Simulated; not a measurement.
# I4CH4, PBE: a self-consistent calculation at fixed positions

Program: an electronic-structure code (development build), plane waves with its own PAW datasets. The cell is a crystal's, with a point defect. It was generated, and needn't be a real material.

## Input

Lengths are in Å, energies in eV and positions fractional. Keys for the starting density, mixing and convergence are left out.

```yaml
crystal:
  lattice:
    - [-3.944731, -0.20428, 7.364243]
    - [3.68711, 0.009452, 2.322002]
    - [0.03869, 6.50949, 2.288095]
  atoms:
    - { symbol: I, position: [0.055297, 0.060821, 0.270178] }
    - { symbol: I, position: [0.554194, 0.554883, 0.268116] }
    - { symbol: I, position: [0.188984, 0.1849, 0.728337] }
    - { symbol: I, position: [0.690565, 0.689088, 0.734177] }
    - { symbol: C, position: [0.490612, 0.509832, 0.999418] }
    - { symbol: H, position: [0.37767, 0.607293, 8.0e-06] }
    - { symbol: H, position: [0.881518, 0.108912, 0.000721] }
    - { symbol: H, position: [0.495838, 0.277805, 0.99379] }
    - { symbol: H, position: [0.993723, 0.766749, 0.999367] }
kpoints:
  mp_grid: { grid: [3, 4, 3], shift: [0.0, 0.5, 0.0] }
magnetization:
  spin_polarized: false
scf:
  occupations: { method: fermi_dirac }
  lower_state_search: "off"
hamiltonian:
  pseudopotentials: { kind: paw }
  xc: pbe
total_charge: 1
basis:
  ecutwfc: 420
```

## Result

- Free energy: -30363.4729 eV per cell, -3373.7192 eV per atom (its zero depends on the PAW datasets)
- Energy extrapolated to zero smearing: -30363.3869 eV per cell
- Valence electrons: 75
- k-points at the start of the run: 18
- Spin: not polarised

Electrons near each atom are the smooth valence density's integral over a sphere (radii in Å: I 1.40, C 1.06, H 0.66). The spheres may overlap, only waves up to 11 Å⁻¹ are summed, and the values aren't ionic charges.

| Atom | Electrons |
|---|---|
| I 1 | 14.80 |
| I 2 | 15.01 |
| I 3 | 14.79 |
| I 4 | 14.98 |
| C 5 | 4.31 |
| H 6 | 0.97 |
| H 7 | 0.38 |
| H 8 | 0.97 |
| H 9 | 0.38 |

Long-wave Fourier components of the smooth valence density, as its integral over the cell times exp(-iG·r), in electrons:

| h k l | d, Å | Re | Im |
|---|---|---|---|
| 1 0 0 | 8.052 | -3.59 | -0.27 |
| 0 0 1 | 6.552 | -0.14 | 0.07 |
| 1 0 1 | 5.881 | -4.05 | 0.46 |
| 1 0 -1 | 4.540 | -3.33 | 0.14 |
| 0 1 0 | 4.282 | -2.97 | -0.17 |
| 2 0 0 | 4.026 | 5.53 | -30.8 |
| 2 0 1 | 3.911 | 5.37 | -30.5 |
| 0 1 1 | 3.904 | -3.90 | 1.09 |
| 1 1 0 | 3.817 | 5.45 | -30.8 |
| 1 1 1 | 3.782 | 5.29 | -29.5 |
| 1 -1 0 | 3.746 | 50.2 | 0.40 |
| 1 0 2 | 3.352 | -3.29 | -0.70 |
| 0 1 -1 | 3.333 | -2.49 | 0.20 |
| 1 -1 -1 | 3.295 | -2.80 | 0.26 |

This state isn't known to be the ground state.
